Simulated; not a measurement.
# Ni6Nb2, PBE: a self-consistent calculation at fixed positions

Program: an electronic-structure code (development build), plane waves with its own PAW datasets. The cell matches entry 1537949 of the Crystallography Open Database, at 0.986 times its volume per atom.

## Input

Lengths are in Å, energies in eV and positions fractional. Keys for the starting density, mixing and convergence are left out.

```yaml
crystal:
  lattice:
    - [5.092645, 0.0, 0.0]
    - [0.0, 4.240553, 0.0]
    - [0.0, 0.0, 4.54416]
  atoms:
    - { symbol: Ni, position: [0.25, 0.0, 0.833] }
    - { symbol: Ni, position: [0.75, 0.0, 0.833] }
    - { symbol: Ni, position: [0.75, 0.5, 0.167] }
    - { symbol: Ni, position: [0.25, 0.5, 0.167] }
    - { symbol: Nb, position: [0.0, 0.0, 0.33] }
    - { symbol: Nb, position: [0.5, 0.5, 0.67] }
    - { symbol: Ni, position: [0.0, 0.5, 0.67] }
    - { symbol: Ni, position: [0.5, 0.0, 0.33] }
kpoints:
  mp_grid: { grid: [4, 4, 4], shift: [0.0, 0.5, 0.5] }
magnetization:
  spin_polarized: false
scf:
  occupations: { method: fermi_dirac }
  lower_state_search: "off"
hamiltonian:
  pseudopotentials: { kind: paw }
  xc: pbe
basis:
  ecutwfc: 420
```

## Result

- Free energy: -44145.3708 eV per cell, -5518.1713 eV per atom (its zero depends on the PAW datasets)
- Energy extrapolated to zero smearing: -44145.2756 eV per cell
- Valence electrons: 134
- k-points at the start of the run: 12
- Spin: not polarised

Electrons near each atom are the smooth valence density's integral over a sphere (radii in Å: Ni 1.38, Nb 1.40). The spheres may overlap, only waves up to 11 Å⁻¹ are summed, and the values aren't ionic charges.

| Atom | Electrons |
|---|---|
| Ni 1 | 18.03 |
| Ni 2 | 18.03 |
| Ni 3 | 18.03 |
| Ni 4 | 18.03 |
| Nb 5 | 11.62 |
| Nb 6 | 11.62 |
| Ni 7 | 18.00 |
| Ni 8 | 18.00 |

Long-wave Fourier components of the smooth valence density, as its integral over the cell times exp(-iG·r), in electrons:

| h k l | d, Å | Re | Im |
|---|---|---|---|
| 0 0 1 | 4.544 | 7.03 | 0.00 |
| 1 0 1 | 3.391 | 0.00 | 11.8 |
| 1 0 -1 | 3.391 | 0.00 | -11.8 |
| 1 1 0 | 3.259 | -13.5 | 0.00 |
| 1 -1 0 | 3.259 | -13.5 | 0.00 |
| 0 1 1 | 3.100 | 0.00 | 11.5 |
| 0 1 -1 | 3.100 | 0.00 | -11.5 |
| 1 1 1 | 2.648 | 6.71 | 0.00 |
| 1 1 -1 | 2.648 | 6.71 | 0.00 |
| 1 -1 1 | 2.648 | 6.71 | 0.00 |
| 1 -1 -1 | 2.648 | 6.71 | 0.00 |
| 2 0 0 | 2.546 | -13.8 | 0.00 |
| 0 0 2 | 2.272 | -40.5 | 0.00 |
| 2 0 1 | 2.221 | -37.8 | 0.00 |

This state isn't known to be the ground state.
